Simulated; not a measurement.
# Re2InLu, PBE: a self-consistent calculation at fixed positions

Program: an electronic-structure code (development build), plane waves with its own PAW datasets. The cell is disordered. It was generated, and needn't be a real material.

## Input

Lengths are in Å, energies in eV and positions fractional. Keys for the starting density, mixing and convergence are left out.

```yaml
crystal:
  lattice:
    - [3.886464, -0.4629, -0.283608]
    - [1.010266, 4.408729, -0.820154]
    - [-0.236886, -0.833139, 4.591823]
  atoms:
    - { symbol: Re, position: [0.986678, 0.964657, 0.057272] }
    - { symbol: Re, position: [0.282967, 0.094468, 0.59744] }
    - { symbol: In, position: [0.513647, 0.65875, 0.802486] }
    - { symbol: Lu, position: [0.431415, 0.418993, 0.21701] }
kpoints:
  mp_grid: { grid: [5, 4, 4], shift: [0.5, 0.5, 0.5] }
magnetization:
  spin_polarized: false
scf:
  occupations: { method: fermi_dirac }
  lower_state_search: "off"
hamiltonian:
  pseudopotentials: { kind: paw }
  xc: pbe
basis:
  ecutwfc: 420
```

## Result

- Free energy: -42060.2295 eV per cell, -10515.0574 eV per atom (its zero depends on the PAW datasets)
- Energy extrapolated to zero smearing: -42060.1643 eV per cell
- Valence electrons: 68
- k-points at the start of the run: 40
- Spin: not polarised

Electrons near each atom are the smooth valence density's integral over a sphere (radii in Å: Re 1.40, In 1.40, Lu 1.40). The spheres may overlap, only waves up to 11 Å⁻¹ are summed, and the values aren't ionic charges.

| Atom | Electrons |
|---|---|
| Re 1 | 13.89 |
| Re 2 | 13.69 |
| In 3 | 12.32 |
| Lu 4 | 23.36 |

Long-wave Fourier components of the smooth valence density, as its integral over the cell times exp(-iG·r), in electrons:

| h k l | d, Å | Re | Im |
|---|---|---|---|
| 0 0 1 | 4.355 | 8.70 | -8.33 |
| 0 1 0 | 4.276 | -3.14 | -5.54 |
| 1 0 0 | 3.889 | -18.7 | -16.7 |
| 0 1 -1 | 3.784 | 9.69 | -6.03 |
| 1 1 0 | 3.012 | 15.7 | 3.96 |
| 1 0 -1 | 2.996 | 6.27 | 1.65 |
| 1 1 -1 | 2.912 | -8.56 | 19.9 |
| 1 0 1 | 2.815 | 0.24 | 9.84 |
| 1 -1 0 | 2.759 | 30.8 | -3.68 |
| 0 1 1 | 2.626 | -12.3 | 15.8 |
| 1 -1 1 | 2.549 | 5.89 | -6.67 |
| 0 1 -2 | 2.292 | 27.5 | 7.59 |
| 0 2 -1 | 2.257 | -16.4 | 17.1 |
| 1 1 1 | 2.193 | 28.3 | -4.31 |

This state isn't known to be the ground state.
